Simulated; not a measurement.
# Pb2Pd2O4, LDA +U with spin-orbit coupling: a self-consistent calculation at fixed positions

Program: an electronic-structure code (development build), plane waves with its own PAW datasets. The cell is strained, with displaced atoms. It was generated, and needn't be a real material.

## Input

Lengths are in Å, energies in eV and positions fractional. Keys for the starting density, mixing and convergence are left out.

```yaml
crystal:
  lattice:
    - [-0.029531, 0.030821, 4.560207]
    - [4.689958, -2.735533, 2.232063]
    - [4.717123, 2.731436, -2.292012]
  atoms:
    - { symbol: Pb, position: [0.02752, 0.756492, 0.245452] }
    - { symbol: Pb, position: [0.94607, 0.267271, 0.74135] }
    - { symbol: Pd, position: [0.519077, 0.981888, 0.503129], spin: 1, spin_axis: [0.70478, -0.6213, 0.34245] }
    - { symbol: Pd, position: [0.51758, 0.491018, 0.989765], spin: 1, spin_axis: [0.70478, -0.6213, 0.34245] }
    - { symbol: O, position: [0.020285, 0.347496, 0.328998] }
    - { symbol: O, position: [0.488736, 0.188288, 0.166613] }
    - { symbol: O, position: [0.973359, 0.607693, 0.645947] }
    - { symbol: O, position: [0.470173, 0.870125, 0.847679] }
kpoints:
  mp_grid: { grid: [5, 4, 4], shift: [0.5, 0.0, 0.5] }
magnetization:
  noncollinear: true
  spin_orbit: true
scf:
  occupations: { method: gaussian, width: 0.0102 }
hamiltonian:
  pseudopotentials: { kind: paw_fr }
  xc: lda
  hubbard:
    projectors: all-electron-ortho-atomic
    sites: [{ species: Pd, l: d, u_eff: 3.3 }]
basis:
  ecutwfc: 420
```

## Result

- Free energy: -39184.8318 eV per cell, -4898.1040 eV per atom (its zero depends on the PAW datasets)
- Energy extrapolated to zero smearing: -39184.8318 eV per cell
- Valence electrons: 88
- k-points at the start of the run: 80
- Spin: spinor wavefunctions, with every site's spin moment under 0.01 μB

Electrons near each atom are the smooth valence density's integral over a sphere (radii in Å: Pb 1.40, Pd 1.40, O 0.95). The spheres may overlap, only waves up to 11 Å⁻¹ are summed, and the values aren't ionic charges.

| Atom | Electrons |
|---|---|
| Pb 1 | 11.95 |
| Pb 2 | 12.18 |
| Pd 3 | 17.64 |
| Pd 4 | 17.69 |
| O 5 | 5.59 |
| O 6 | 5.67 |
| O 7 | 5.68 |
| O 8 | 5.58 |

Eigenvalues of the Hubbard occupation matrices (spin and orbital together):

- Pd 3 4d: 0.49 0.49 0.93 0.93 0.99 0.99 0.99 0.99 0.99 0.99
- Pd 4 4d: 0.50 0.50 0.93 0.93 0.98 0.98 0.99 0.99 0.99 0.99

Long-wave Fourier components of the smooth valence density, as the integral over the cell of the density times exp(-iG·r), in electrons:

| h k l | d, Å | Re | Im |
|---|---|---|---|
| 0 1 0 | 4.748 | -2.28 | -1.22 |
| 0 0 1 | 4.745 | -0.33 | 0.53 |
| 0 1 1 | 4.703 | -15.4 | -3.40 |
| 1 0 -1 | 4.124 | -5.26 | 0.44 |
| 1 1 0 | 4.082 | -8.57 | -1.65 |
| 1 0 0 | 3.533 | -9.02 | 3.33 |
| 1 1 -1 | 3.487 | 8.34 | 0.00 |
| 1 -1 -1 | 2.839 | 34.7 | -1.60 |
| 1 0 -2 | 2.814 | -36.6 | 4.72 |
| 1 1 1 | 2.811 | 38.5 | -0.01 |
| 1 2 0 | 2.789 | -30.7 | -1.04 |
| 0 1 -1 | 2.749 | -18.6 | -0.47 |
| 0 2 1 | 2.724 | -1.38 | 5.57 |
| 0 1 2 | 2.723 | -0.21 | 3.33 |

This state isn't known to be the ground state.
